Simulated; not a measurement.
# Cs2AgAuBr6, r2SCAN: a self-consistent calculation at fixed positions

Program: an electronic-structure code (development build), plane waves with its own PAW datasets. The cell is a known structure type with other elements put in, at an estimated volume. It was generated, and needn't be a real material.

## Input

Lengths are in Å, energies in eV and positions fractional. Keys for the starting density, mixing and convergence are left out.

```yaml
crystal:
  lattice:
    - [0.0, 5.405205, 5.405205]
    - [5.405205, 0.0, 5.405205]
    - [5.405205, 5.405205, 0.0]
  atoms:
    - { symbol: Cs, position: [0.25, 0.25, 0.25] }
    - { symbol: Cs, position: [0.75, 0.75, 0.75] }
    - { symbol: Ag, position: [0.5, 0.5, 0.5] }
    - { symbol: Au, position: [0.0, 0.0, 0.0] }
    - { symbol: Br, position: [0.76, 0.24, 0.24] }
    - { symbol: Br, position: [0.24, 0.76, 0.24] }
    - { symbol: Br, position: [0.24, 0.76, 0.76] }
    - { symbol: Br, position: [0.76, 0.24, 0.76] }
    - { symbol: Br, position: [0.24, 0.24, 0.76] }
    - { symbol: Br, position: [0.76, 0.76, 0.24] }
kpoints:
  mp_grid: { grid: [3, 3, 3], shift: [0.0, 0.0, 0.0] }
magnetization:
  spin_polarized: false
scf:
  occupations: { method: fermi_dirac }
  lower_state_search: "off"
hamiltonian:
  pseudopotentials: { kind: paw }
  xc: r2scan
basis:
  ecutwfc: 500
```

## Result

- Free energy: -48906.7808 eV per cell, -4890.6781 eV per atom (its zero depends on the PAW datasets)
- Energy extrapolated to zero smearing: -48906.7146 eV per cell
- Valence electrons: 98
- k-points at the start of the run: 4
- Spin: not polarised

Electrons near each atom are the smooth valence density's integral over a sphere (radii in Å: Cs 1.40, Ag 1.40, Au 1.40, Br 1.40). The spheres may overlap, only waves up to 11 Å⁻¹ are summed, and the values aren't ionic charges.

| Atom | Electrons |
|---|---|
| Cs 1 | 6.68 |
| Cs 2 | 6.68 |
| Ag 3 | 17.86 |
| Au 4 | 17.82 |
| Br 5 | 6.10 |
| Br 6 | 6.10 |
| Br 7 | 6.10 |
| Br 8 | 6.10 |
| Br 9 | 6.10 |
| Br 10 | 6.10 |

Long-wave Fourier components of the smooth valence density, as its integral over the cell times exp(-iG·r), in electrons:

| h k l | d, Å | Re | Im |
|---|---|---|---|
| 0 0 1 | 6.241 | 1.84 | 0.00 |
| 0 1 0 | 6.241 | 1.84 | 0.00 |
| 1 0 0 | 6.241 | 1.84 | 0.00 |
| 1 1 1 | 6.241 | 1.84 | 0.00 |
| 0 1 1 | 5.405 | 31.0 | 0.00 |
| 1 0 1 | 5.405 | 31.0 | 0.00 |
| 1 1 0 | 5.405 | 31.0 | 0.00 |
| 0 1 -1 | 3.822 | 29.0 | 0.00 |
| 1 0 -1 | 3.822 | 29.0 | 0.00 |
| 1 1 2 | 3.822 | 29.0 | 0.00 |
| 1 -1 0 | 3.822 | 29.0 | 0.00 |
| 1 2 1 | 3.822 | 29.0 | 0.00 |
| 2 1 1 | 3.822 | 29.0 | 0.00 |
| 0 1 2 | 3.260 | -1.29 | 0.00 |

This state isn't known to be the ground state.
